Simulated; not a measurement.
# F6Rb2KO, a composed functional: a self-consistent calculation at fixed positions

Program: an electronic-structure code (development build), plane waves with its own PAW datasets. The cell is a known structure type with other elements put in, at an estimated volume. It was generated, and needn't be a real material.

## Input

Lengths are in Å, energies in eV and positions fractional. Keys for the starting density, mixing and convergence are left out.

```yaml
crystal:
  lattice:
    - [0.0, 4.346905, 4.346905]
    - [4.346905, 0.0, 4.346905]
    - [4.346905, 4.346905, 0.0]
  atoms:
    - { symbol: F, position: [0.78, 0.22, 0.22] }
    - { symbol: F, position: [0.22, 0.78, 0.22] }
    - { symbol: F, position: [0.22, 0.78, 0.78] }
    - { symbol: F, position: [0.78, 0.22, 0.78] }
    - { symbol: F, position: [0.22, 0.22, 0.78] }
    - { symbol: F, position: [0.78, 0.78, 0.22] }
    - { symbol: Rb, position: [0.25, 0.25, 0.25] }
    - { symbol: Rb, position: [0.75, 0.75, 0.75] }
    - { symbol: K, position: [0.5, 0.5, 0.5] }
    - { symbol: O, position: [0.0, 0.0, 0.0] }
kpoints:
  mp_grid: { grid: [4, 4, 4], shift: [0.0, 0.0, 0.0] }
magnetization:
  spin_polarized: false
scf:
  occupations: { method: fermi_dirac }
  lower_state_search: "off"
hamiltonian:
  pseudopotentials: { kind: paw }
  xc:
    exchange: { pbe: { weight: 1.0, kappa: 1.224, mu: 0.1888 } }
    correlation: pbesol
basis:
  ecutwfc: 420
```

## Result

- Free energy: -13467.0354 eV per cell, -1346.7035 eV per atom (its zero depends on the PAW datasets)
- Energy extrapolated to zero smearing: -13466.9137 eV per cell
- Valence electrons: 75
- k-points at the start of the run: 8
- Spin: not polarised

Electrons near each atom are the smooth valence density's integral over a sphere (radii in Å: F 0.96, Rb 1.40, K 1.40, O 0.95). The spheres may overlap, only waves up to 11 Å⁻¹ are summed, and the values aren't ionic charges.

| Atom | Electrons |
|---|---|
| F 1 | 6.57 |
| F 2 | 6.57 |
| F 3 | 6.57 |
| F 4 | 6.57 |
| F 5 | 6.57 |
| F 6 | 6.57 |
| Rb 7 | 7.45 |
| Rb 8 | 7.45 |
| K 9 | 7.97 |
| O 10 | 4.99 |

Long-wave Fourier components of the smooth valence density, as its integral over the cell times exp(-iG·r), in electrons:

| h k l | d, Å | Re | Im |
|---|---|---|---|
| 0 0 1 | 5.019 | 5.41 | 0.00 |
| 0 1 0 | 5.019 | 5.41 | 0.00 |
| 1 0 0 | 5.019 | 5.41 | 0.00 |
| 1 1 1 | 5.019 | 5.41 | 0.00 |
| 0 1 1 | 4.347 | 12.9 | 0.00 |
| 1 0 1 | 4.347 | 12.9 | 0.00 |
| 1 1 0 | 4.347 | 12.9 | 0.00 |
| 0 1 -1 | 3.074 | 8.30 | 0.00 |
| 1 0 -1 | 3.074 | 8.30 | 0.00 |
| 1 1 2 | 3.074 | 8.30 | 0.00 |
| 1 2 1 | 3.074 | 8.30 | 0.00 |
| 1 -1 0 | 3.074 | 8.30 | 0.00 |
| 2 1 1 | 3.074 | 8.30 | 0.00 |
| 0 1 2 | 2.621 | -2.47 | 0.00 |

This state isn't known to be the ground state.
